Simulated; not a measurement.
# K2AlF5, a composed functional: a self-consistent calculation at fixed positions

Program: an electronic-structure code (development build), plane waves with its own PAW datasets. The cell is strained, with displaced atoms. It was generated, and needn't be a real material.

## Input

Lengths are in Å, energies in eV and positions fractional. Keys for the starting density, mixing and convergence are left out.

```yaml
crystal:
  lattice:
    - [6.157978, 0.011089, -0.008698]
    - [0.011089, 6.046116, -0.010292]
    - [-0.005394, -0.006382, 3.761104]
  atoms:
    - { symbol: K, position: [0.996431, 0.501901, 0.505632] }
    - { symbol: K, position: [0.501197, 0.998527, 0.499457] }
    - { symbol: Al, position: [0.996598, 0.000397, 0.994164] }
    - { symbol: F, position: [0.003858, 0.999313, 0.507604] }
    - { symbol: F, position: [0.214046, 0.215958, 0.003761] }
    - { symbol: F, position: [0.782729, 0.215323, 0.989045] }
    - { symbol: F, position: [0.782866, 0.780193, 0.990554] }
    - { symbol: F, position: [0.21867, 0.78486, 0.997923] }
kpoints:
  mp_grid: { grid: [3, 3, 5], shift: [0.5, 0.5, 0.0] }
magnetization:
  spin_polarized: false
scf:
  occupations: { method: gaussian, width: 0.0579 }
  lower_state_search: "off"
hamiltonian:
  pseudopotentials: { kind: paw }
  xc: { exchange: r2scan, correlation: pbesol }
basis:
  ecutwfc: 500
```

## Result

- Free energy: -7703.9978 eV per cell, -962.9997 eV per atom (its zero depends on the PAW datasets)
- Energy extrapolated to zero smearing: -7703.9978 eV per cell
- Valence electrons: 56
- k-points at the start of the run: 23
- Spin: not polarised

Electrons near each atom are the smooth valence density's integral over a sphere (radii in Å: K 1.40, Al 1.40, F 0.96). The spheres may overlap, only waves up to 11 Å⁻¹ are summed, and the values aren't ionic charges.

| Atom | Electrons |
|---|---|
| K 1 | 7.82 |
| K 2 | 7.81 |
| Al 3 | 3.75 |
| F 4 | 6.84 |
| F 5 | 6.78 |
| F 6 | 6.78 |
| F 7 | 6.78 |
| F 8 | 6.78 |

Long-wave Fourier components of the smooth valence density, as the integral over the cell of the density times exp(-iG·r), in electrons:

| h k l | d, Å | Re | Im |
|---|---|---|---|
| 1 0 0 | 6.158 | 14.0 | 0.09 |
| 0 1 0 | 6.046 | 14.0 | 0.22 |
| 1 1 0 | 4.322 | -4.56 | -0.51 |
| 1 -1 0 | 4.306 | -4.53 | -0.25 |
| 0 0 1 | 3.761 | 7.34 | 1.25 |
| 1 0 -1 | 3.214 | 0.29 | -0.68 |
| 1 0 1 | 3.206 | -1.28 | 0.62 |
| 0 1 -1 | 3.199 | -0.32 | -0.35 |
| 0 1 1 | 3.189 | -0.65 | 0.13 |
| 2 0 0 | 3.079 | -4.34 | -0.21 |
| 0 2 0 | 3.023 | -4.34 | -0.22 |
| 1 1 -1 | 2.844 | 5.67 | -0.49 |
| 1 -1 1 | 2.833 | 5.36 | 0.17 |
| 1 -1 -1 | 2.832 | 5.57 | 0.34 |

This state isn't known to be the ground state.
